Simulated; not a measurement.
# Si2TbIr2, a composed functional: a self-consistent calculation at fixed positions

Program: an electronic-structure code (development build), plane waves with its own PAW datasets. The cell is a known structure type with other elements put in, at an estimated volume. It was generated, and needn't be a real material.

## Input

Lengths are in Å, energies in eV and positions fractional. Keys for the starting density, mixing and convergence are left out.

```yaml
crystal:
  lattice:
    - [0.0, 4.008216, 0.0]
    - [4.008216, 0.0, 0.0]
    - [2.004108, 2.004108, -4.951852]
  atoms:
    - { symbol: Si, position: [0.375, 0.375, 0.25] }
    - { symbol: Si, position: [0.625, 0.625, 0.75] }
    - { symbol: Tb, position: [0.0, 0.0, 0.0] }
    - { symbol: Ir, position: [0.75, 0.25, 0.5] }
    - { symbol: Ir, position: [0.25, 0.75, 0.5] }
kpoints:
  mp_grid: { grid: [5, 5, 4], shift: [0.5, 0.5, 0.5] }
magnetization:
  spin_polarized: false
scf:
  occupations: { method: fermi_dirac, width: 0.0204 }
  lower_state_search: standard
hamiltonian:
  pseudopotentials: { kind: paw }
  xc: { exchange: r2scan, correlation: pbesol }
basis:
  ecutwfc: 500
```

## Result

- Free energy: -35174.7272 eV per cell, -7034.9454 eV per atom (its zero depends on the PAW datasets)
- Energy extrapolated to zero smearing: -35174.7250 eV per cell
- Valence electrons: 61
- k-points at the start of the run: 50 (the crystal's symmetry wasn't imposed)
- Spin: not polarised

Electrons near each atom are the smooth valence density's integral over a sphere (radii in Å: Si 1.40, Tb 1.40, Ir 1.40). The spheres may overlap, only waves up to 11 Å⁻¹ are summed, and the values aren't ionic charges.

| Atom | Electrons |
|---|---|
| Si 1 | 4.26 |
| Si 2 | 4.26 |
| Tb 3 | 16.83 |
| Ir 4 | 16.47 |
| Ir 5 | 16.47 |

Long-wave Fourier components of the smooth valence density, as its integral over the cell times exp(-iG·r), in electrons:

| h k l | d, Å | Re | Im |
|---|---|---|---|
| 0 0 1 | 4.952 | -12.4 | 0.00 |
| 0 1 0 | 3.716 | 10.9 | 0.00 |
| 0 1 1 | 3.716 | 10.9 | 0.00 |
| 1 0 0 | 3.716 | 10.9 | 0.00 |
| 1 0 1 | 3.716 | 10.9 | 0.00 |
| 1 1 1 | 2.834 | -6.06 | 0.00 |
| 1 -1 0 | 2.834 | -6.06 | 0.00 |
| 0 1 2 | 2.548 | 10.9 | 0.00 |
| 0 1 -1 | 2.548 | 10.9 | 0.00 |
| 1 0 2 | 2.548 | 10.9 | 0.00 |
| 1 0 -1 | 2.548 | 10.9 | 0.00 |
| 0 0 2 | 2.476 | 24.5 | 0.00 |
| 1 1 0 | 2.460 | 25.5 | 0.00 |
| 1 1 2 | 2.460 | 25.5 | 0.00 |

This state isn't known to be the ground state.
